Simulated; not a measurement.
# MnKCs2F5, a composed functional: a self-consistent calculation at fixed positions

Program: an electronic-structure code (development build), plane waves with its own PAW datasets. The cell is a crystal's, with a point defect. It was generated, and needn't be a real material.

## Input

Lengths are in Å, energies in eV and positions fractional. Keys for the starting density, mixing and convergence are left out.

```yaml
crystal:
  lattice:
    - [-0.026269, 4.594271, 4.631983]
    - [4.672683, -0.04481, 4.650524]
    - [4.617509, 4.557638, 0.010364]
  atoms:
    - { symbol: Mn, position: [0.966233, 0.967977, 0.09957] }
    - { symbol: K, position: [0.543642, 0.447135, 0.502757] }
    - { symbol: Cs, position: [0.240375, 0.273879, 0.212048] }
    - { symbol: Cs, position: [0.783788, 0.737228, 0.726395] }
    - { symbol: F, position: [0.168798, 0.203898, 0.808649] }
    - { symbol: F, position: [0.766191, 0.793809, 0.23031] }
    - { symbol: F, position: [0.804821, 0.186604, 0.208771] }
    - { symbol: F, position: [0.216053, 0.820788, 0.773336] }
    - { symbol: F, position: [0.782897, 0.254879, 0.786955] }
kpoints:
  mp_grid: { grid: [4, 4, 4], shift: [0.0, 0.5, 0.0] }
magnetization:
  spin_polarized: false
scf:
  occupations: { method: cold, width: 0.0474 }
  lower_state_search: "off"
hamiltonian:
  pseudopotentials: { kind: paw }
  xc: { exchange: b88, correlation: lda }
basis:
  ecutwfc: 420
```

## Result

- Free energy: -21109.4132 eV per cell, -2345.4904 eV per atom (its zero depends on the PAW datasets)
- Energy extrapolated to zero smearing: -21109.4118 eV per cell
- Valence electrons: 77
- k-points at the start of the run: 32
- Spin: not polarised

Electrons near each atom are the smooth valence density's integral over a sphere (radii in Å: Mn 1.40, K 1.40, Cs 1.40, F 0.96). The spheres may overlap, only waves up to 11 Å⁻¹ are summed, and the values aren't ionic charges.

| Atom | Electrons |
|---|---|
| Mn 1 | 16.01 |
| K 2 | 7.86 |
| Cs 3 | 6.71 |
| Cs 4 | 6.71 |
| F 5 | 6.70 |
| F 6 | 6.77 |
| F 7 | 6.92 |
| F 8 | 6.67 |
| F 9 | 6.70 |

Long-wave Fourier components of the smooth valence density, as its integral over the cell times exp(-iG·r), in electrons:

| h k l | d, Å | Re | Im |
|---|---|---|---|
| 0 1 0 | 5.393 | 13.5 | -6.41 |
| 1 0 0 | 5.364 | 16.4 | 11.4 |
| 1 1 1 | 5.323 | 16.7 | 3.26 |
| 0 0 1 | 5.308 | 11.3 | -0.81 |
| 0 1 1 | 4.658 | 15.8 | -8.24 |
| 1 1 0 | 4.636 | 15.9 | 1.60 |
| 1 0 1 | 4.598 | 26.9 | -4.56 |
| 1 -1 0 | 3.301 | 19.0 | 0.23 |
| 1 2 1 | 3.296 | 10.5 | -0.98 |
| 1 0 -1 | 3.276 | 5.69 | 3.01 |
| 0 1 -1 | 3.267 | 14.7 | 4.91 |
| 2 1 1 | 3.262 | 20.9 | -1.50 |
| 1 1 2 | 3.244 | 16.4 | -2.94 |
| 0 2 1 | 2.823 | -0.65 | -10.6 |

This state isn't known to be the ground state.
